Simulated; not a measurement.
# NiW2B2, r2SCAN0: a self-consistent calculation at fixed positions

Program: an electronic-structure code (development build), plane waves with its own PAW datasets. The cell is a known structure type with other elements put in, at an estimated volume. It was generated, and needn't be a real material.

## Input

Lengths are in Å, energies in eV and positions fractional. Keys for the starting density, mixing and convergence are left out.

```yaml
crystal:
  lattice:
    - [0.0, 0.0, 3.165568]
    - [3.518957, -2.264675, 1.582784]
    - [3.518957, 2.264675, -1.582784]
  atoms:
    - { symbol: Ni, position: [0.0, 0.0, 0.0] }
    - { symbol: W, position: [0.5, 0.7, 0.7] }
    - { symbol: W, position: [0.5, 0.3, 0.3] }
    - { symbol: B, position: [0.8, 0.7, 0.3] }
    - { symbol: B, position: [0.2, 0.3, 0.7] }
kpoints:
  mp_grid: { grid: [5, 3, 3], shift: [0, 0, 0] }
magnetization:
  spin_polarized: false
scf:
  occupations: { method: cold, width: 0.0176 }
hamiltonian:
  pseudopotentials: { kind: paw }
  xc: r2scan0
basis:
  ecutwfc: 500
```

## Result

The hybrid ran on the mesh above. Its free energy and density were then corrected to a 7×5×5 mesh, by adding the change that an r2SCAN run showed between the two meshes.

- Free energy: -26943.9109 eV per cell, -5388.7822 eV per atom (its zero depends on the PAW datasets)
- Valence electrons: 52
- k-points at the start of the run: 16
- Spin: not polarised

Electrons near each atom are the smooth valence density's integral over a sphere (radii in Å: Ni 1.38, W 1.40, B 1.15). The spheres may overlap, only waves up to 11 Å⁻¹ are summed, and the values aren't ionic charges.

| Atom | Electrons |
|---|---|
| Ni 1 | 18.80 |
| W 2 | 12.80 |
| W 3 | 12.80 |
| B 4 | 3.33 |
| B 5 | 3.33 |

Long-wave Fourier components of the smooth valence density, as its integral over the cell times exp(-iG·r), in electrons:

| h k l | d, Å | Re | Im |
|---|---|---|---|
| 0 0 1 | 3.809 | 8.23 | 0.00 |
| 0 1 0 | 3.809 | 8.23 | 0.00 |
| 0 1 1 | 3.519 | 4.14 | 0.00 |
| 1 0 -1 | 2.887 | 15.2 | 0.00 |
| 1 1 0 | 2.887 | 15.2 | 0.00 |
| 1 0 0 | 2.595 | 1.29 | 0.00 |
| 1 1 -1 | 2.595 | 1.28 | 0.00 |
| 0 1 -1 | 2.265 | 20.0 | 0.00 |
| 1 0 -2 | 2.088 | 18.0 | 0.00 |
| 1 1 1 | 2.088 | 18.0 | 0.00 |
| 1 2 0 | 2.088 | 18.0 | 0.00 |
| 1 -1 -1 | 2.088 | 18.0 | 0.00 |
| 0 1 2 | 2.083 | 17.2 | 0.00 |
| 0 2 1 | 2.083 | 17.2 | 0.00 |

This state isn't known to be the ground state.
